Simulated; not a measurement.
# Ta7, r2SCAN: a self-consistent calculation at fixed positions

Program: an electronic-structure code (development build), plane waves with its own PAW datasets. The cell is a crystal's, with a point defect. It was generated, and needn't be a real material.

## Input

Lengths are in Å, energies in eV and positions fractional. Keys for the starting density, mixing and convergence are left out.

```yaml
crystal:
  lattice:
    - [-1.879506, 2.052748, -3.991502]
    - [-4.120965, 2.156147, 2.228427]
    - [4.034953, 4.220659, -0.080388]
  atoms:
    - { symbol: Ta, position: [0.956374, 0.067813, 0.028292] }
    - { symbol: Ta, position: [0.97358, 0.044706, 0.558627] }
    - { symbol: Ta, position: [0.501564, 0.92568, 0.756724] }
    - { symbol: Ta, position: [0.476167, 0.037691, 0.271812] }
    - { symbol: Ta, position: [0.229132, 0.489381, 0.134531] }
    - { symbol: Ta, position: [0.225206, 0.476858, 0.582825] }
    - { symbol: Ta, position: [0.728142, 0.539926, 0.382413] }
kpoints:
  mp_grid: { grid: [4, 4, 3], shift: [0.0, 0.0, 0.0] }
magnetization:
  spin_polarized: false
scf:
  occupations: { method: fermi_dirac, width: 0.0317 }
  lower_state_search: "off"
hamiltonian:
  pseudopotentials: { kind: paw }
  xc: r2scan
basis:
  ecutwfc: 500
```

## Result

- Free energy: -69604.5424 eV per cell, -9943.5061 eV per atom (its zero depends on the PAW datasets)
- Energy extrapolated to zero smearing: -69604.5292 eV per cell
- Valence electrons: 91
- k-points at the start of the run: 26
- Spin: not polarised

Electrons near each atom are the smooth valence density's integral over a sphere (radii in Å: Ta 1.40). The spheres may overlap, only waves up to 11 Å⁻¹ are summed, and the values aren't ionic charges.

| Atom | Electrons |
|---|---|
| Ta 1 | 11.39 |
| Ta 2 | 11.38 |
| Ta 3 | 11.35 |
| Ta 4 | 11.46 |
| Ta 5 | 11.34 |
| Ta 6 | 11.51 |
| Ta 7 | 11.53 |

Long-wave Fourier components of the smooth valence density, as its integral over the cell times exp(-iG·r), in electrons:

| h k l | d, Å | Re | Im |
|---|---|---|---|
| 0 0 1 | 5.624 | -10.4 | -7.76 |
| 0 1 0 | 4.930 | 7.73 | -4.40 |
| 1 0 0 | 4.806 | 1.07 | -6.70 |
| 0 1 -1 | 4.318 | 11.9 | -11.3 |
| 1 0 1 | 3.820 | 3.47 | -1.27 |
| 1 1 0 | 3.729 | -4.30 | 2.61 |
| 1 0 -1 | 3.507 | -0.48 | -4.86 |
| 1 1 -1 | 3.319 | 1.60 | 0.77 |
| 0 1 1 | 3.299 | 2.54 | 6.03 |
| 1 -1 0 | 3.212 | 1.15 | 15.8 |
| 1 -1 1 | 3.115 | -10.7 | 5.40 |
| 1 1 1 | 2.933 | 3.27 | 5.27 |
| 0 0 2 | 2.812 | 1.25 | -9.13 |
| 0 1 -2 | 2.780 | 0.04 | -6.44 |

This state isn't known to be the ground state.
